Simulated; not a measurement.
# Ni4Si4, PBE: a self-consistent calculation at fixed positions

Program: an electronic-structure code (development build), plane waves with its own PAW datasets. The cell is strained, with displaced atoms. It was generated, and needn't be a real material.

## Input

Lengths are in Å, energies in eV and positions fractional. Keys for the starting density, mixing and convergence are left out.

```yaml
crystal:
  lattice:
    - [5.327055, 0.039929, -0.087371]
    - [0.025709, 3.462016, -0.068499]
    - [-0.094701, -0.115314, 5.547336]
  atoms:
    - { symbol: Ni, position: [0.976086, 0.258271, 0.217808] }
    - { symbol: Ni, position: [0.510724, 0.76374, 0.712054] }
    - { symbol: Ni, position: [0.46477, 0.268445, 0.261389] }
    - { symbol: Ni, position: [0.035712, 0.709772, 0.798235] }
    - { symbol: Si, position: [0.349501, 0.729083, 0.078011] }
    - { symbol: Si, position: [0.17887, 0.25251, 0.604001] }
    - { symbol: Si, position: [0.80686, 0.72631, 0.420452] }
    - { symbol: Si, position: [0.655929, 0.258574, 0.000798] }
kpoints:
  mp_grid: { grid: [4, 5, 3], shift: [0.5, 0.5, 0.5] }
magnetization:
  spin_polarized: false
scf:
  occupations: { method: fermi_dirac }
  lower_state_search: "off"
hamiltonian:
  pseudopotentials: { kind: paw }
  xc: pbe
basis:
  ecutwfc: 420
```

## Result

- Free energy: -25901.6435 eV per cell, -3237.7054 eV per atom (its zero depends on the PAW datasets)
- Energy extrapolated to zero smearing: -25901.5899 eV per cell
- Valence electrons: 88
- k-points at the start of the run: 30
- Spin: not polarised

Electrons near each atom are the smooth valence density's integral over a sphere (radii in Å: Ni 1.38, Si 1.40). The spheres may overlap, only waves up to 11 Å⁻¹ are summed, and the values aren't ionic charges.

| Atom | Electrons |
|---|---|
| Ni 1 | 18.22 |
| Ni 2 | 17.99 |
| Ni 3 | 18.78 |
| Ni 4 | 18.12 |
| Si 5 | 4.33 |
| Si 6 | 3.82 |
| Si 7 | 3.67 |
| Si 8 | 5.01 |

Long-wave Fourier components of the smooth valence density, as its integral over the cell times exp(-iG·r), in electrons:

| h k l | d, Å | Re | Im |
|---|---|---|---|
| 0 0 1 | 5.542 | 3.77 | -1.79 |
| 1 0 0 | 5.324 | -1.14 | -3.53 |
| 1 0 -1 | 3.904 | 6.39 | -0.75 |
| 1 0 1 | 3.778 | 11.0 | -0.37 |
| 0 1 0 | 3.460 | -5.41 | -0.48 |
| 0 1 -1 | 2.989 | 49.6 | -1.61 |
| 1 1 0 | 2.920 | -2.60 | 0.01 |
| 0 1 1 | 2.883 | -51.5 | -0.97 |
| 1 -1 0 | 2.883 | -4.58 | 2.02 |
| 0 0 2 | 2.771 | -45.5 | -2.82 |
| 2 0 0 | 2.662 | 46.5 | 1.95 |
| 1 1 -1 | 2.640 | 2.48 | 6.05 |
| 1 -1 1 | 2.574 | -5.72 | -10.1 |
| 1 -1 -1 | 2.541 | -2.54 | 4.17 |

This state isn't known to be the ground state.
